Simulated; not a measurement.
# P2Nb, PBE0: a self-consistent calculation at fixed positions

Program: an electronic-structure code (development build), plane waves with its own PAW datasets. The system is an isolated atom, molecule or cluster in a periodic box.

## Input

Lengths are in Å, energies in eV and positions fractional. Keys for the starting density, mixing and convergence are left out.

```yaml
crystal:
  lattice:
    - [13.007946, 0.0, 0.0]
    - [0.0, 13.007946, 0.0]
    - [0.0, 0.0, 13.007946]
  atoms:
    - { symbol: P, position: [0.5, 0.5, 0.5] }
    - { symbol: Nb, position: [0.379979559, 0.430706186, 0.382609779], spin: 1 }
    - { symbol: P, position: [0.379967556, 0.292097767, 0.5] }
kpoints:
  mp_grid: { grid: [1, 1, 1], shift: [0, 0, 0] }
magnetization:
  spin_polarized: true
scf:
  occupations: { method: fermi_dirac }
hamiltonian:
  pseudopotentials: { kind: paw }
  xc: pbe0
total_charge: 1
basis:
  ecutwfc: 420
```

## Result

- Free energy: -6054.8898 eV per cell, -2018.2966 eV per atom (its zero depends on the PAW datasets)
- Energy extrapolated to zero smearing: -6054.8898 eV per cell
- Valence electrons: 22
- k-points at the start of the run: 1
- Spin: collinear
- Total spin moment of the cell: about 0.0 μB

Electrons near each atom are the smooth valence density's integral over a sphere (radii in Å: P 1.39, Nb 1.40). The spheres may overlap, only waves up to 11 Å⁻¹ are summed, and the values aren't ionic charges. The spin moments are the program's own, from other spheres that don't overlap.

| Atom | Electrons | Spin moment, μB |
|---|---|---|
| P 1 | 4.04 | 0.26 |
| Nb 2 | 11.23 | -0.66 |
| P 3 | 4.04 | 0.26 |

Long-wave Fourier components of the smooth valence density, as its integral over the cell times exp(-iG·r), in electrons:

| h k l | d, Å | Re | Im |
|---|---|---|---|
| 0 0 1 | 13.008 | -18.2 | -7.81 |
| 0 1 0 | 13.008 | -16.5 | -9.52 |
| 1 0 0 | 13.008 | -16.7 | -11.2 |
| 0 1 1 | 9.198 | 10.1 | 14.7 |
| 0 1 -1 | 9.198 | 16.6 | 1.10 |
| 1 0 1 | 9.198 | 8.80 | 14.4 |
| 1 0 -1 | 9.198 | 19.0 | 3.27 |
| 1 1 0 | 9.198 | 6.63 | 14.5 |
| 1 -1 0 | 9.198 | 19.0 | 1.17 |
| 1 1 1 | 7.510 | 1.40 | -14.2 |
| 1 1 -1 | 7.510 | -12.1 | -8.67 |
| 1 -1 1 | 7.510 | -13.5 | -7.35 |
| 1 -1 -1 | 7.510 | -17.8 | 6.66 |
| 0 0 2 | 6.504 | 9.22 | 10.7 |

This state isn't known to be the ground state.
